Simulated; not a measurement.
# TeK2Cl6, revPBE: a self-consistent calculation at fixed positions

Program: an electronic-structure code (development build), plane waves with its own PAW datasets. The cell is a slab in vacuum. It was generated, and needn't be a real material.

## Input

Lengths are in Å, energies in eV and positions fractional. Keys for the starting density, mixing and convergence are left out.

```yaml
crystal:
  lattice:
    - [7.095368, 0.0, 0.0]
    - [0.339378, 7.254098, 0.0]
    - [0.0, 0.0, 16.800102]
  atoms:
    - { symbol: Te, position: [0.427587, 0.402326, 0.239196] }
    - { symbol: K, position: [0.416073, 0.849072, 0.075218] }
    - { symbol: K, position: [0.881391, 0.323877, 0.077719] }
    - { symbol: Cl, position: [0.368569, 0.391802, 0.060748] }
    - { symbol: Cl, position: [0.885065, 0.846875, 0.092043] }
    - { symbol: Cl, position: [0.603682, 0.612004, 0.241366] }
    - { symbol: Cl, position: [0.601011, 0.10128, 0.247484] }
    - { symbol: Cl, position: [0.1163, 0.085236, 0.230895] }
    - { symbol: Cl, position: [0.157302, 0.65436, 0.244532] }
kpoints:
  mp_grid: { grid: [3, 3, 1], shift: [0.5, 0.5, 0.0] }
magnetization:
  spin_polarized: false
scf:
  occupations: { method: fermi_dirac, width: 0.0273 }
  lower_state_search: "off"
hamiltonian:
  pseudopotentials: { kind: paw }
  xc: revpbe
basis:
  ecutwfc: 420
```

## Result

- Free energy: -16567.9270 eV per cell, -1840.8808 eV per atom (its zero depends on the PAW datasets)
- Energy extrapolated to zero smearing: -16567.9122 eV per cell
- Valence electrons: 76
- k-points at the start of the run: 5
- Spin: not polarised

Electrons near each atom are the smooth valence density's integral over a sphere (radii in Å: Te 1.40, K 1.40, Cl 1.28). The spheres may overlap, only waves up to 11 Å⁻¹ are summed, and the values aren't ionic charges.

| Atom | Electrons |
|---|---|
| Te 1 | 14.20 |
| K 2 | 7.77 |
| K 3 | 7.77 |
| Cl 4 | 6.13 |
| Cl 5 | 6.14 |
| Cl 6 | 6.48 |
| Cl 7 | 6.17 |
| Cl 8 | 6.10 |
| Cl 9 | 6.13 |

Long-wave Fourier components of the smooth valence density, as its integral over the cell times exp(-iG·r), in electrons:

| h k l | d, Å | Re | Im |
|---|---|---|---|
| 0 0 1 | 16.800 | 30.1 | -57.5 |
| 0 0 2 | 8.400 | -23.5 | -28.6 |
| 0 1 0 | 7.254 | -9.31 | -5.24 |
| 1 0 0 | 7.088 | -14.5 | -7.37 |
| 0 1 1 | 6.660 | -5.83 | 7.99 |
| 0 1 -1 | 6.660 | 3.84 | -8.66 |
| 1 0 1 | 6.530 | -8.25 | 12.8 |
| 1 0 -1 | 6.530 | 5.49 | -13.6 |
| 0 0 3 | 5.600 | -3.22 | 9.91 |
| 0 1 2 | 5.490 | 7.43 | 4.78 |
| 0 1 -2 | 5.490 | 7.03 | 4.53 |
| 1 0 2 | 5.417 | 11.5 | 7.00 |
| 1 0 -2 | 5.417 | 11.2 | 6.30 |
| 1 1 0 | 5.192 | 10.4 | 8.82 |

This state isn't known to be the ground state.
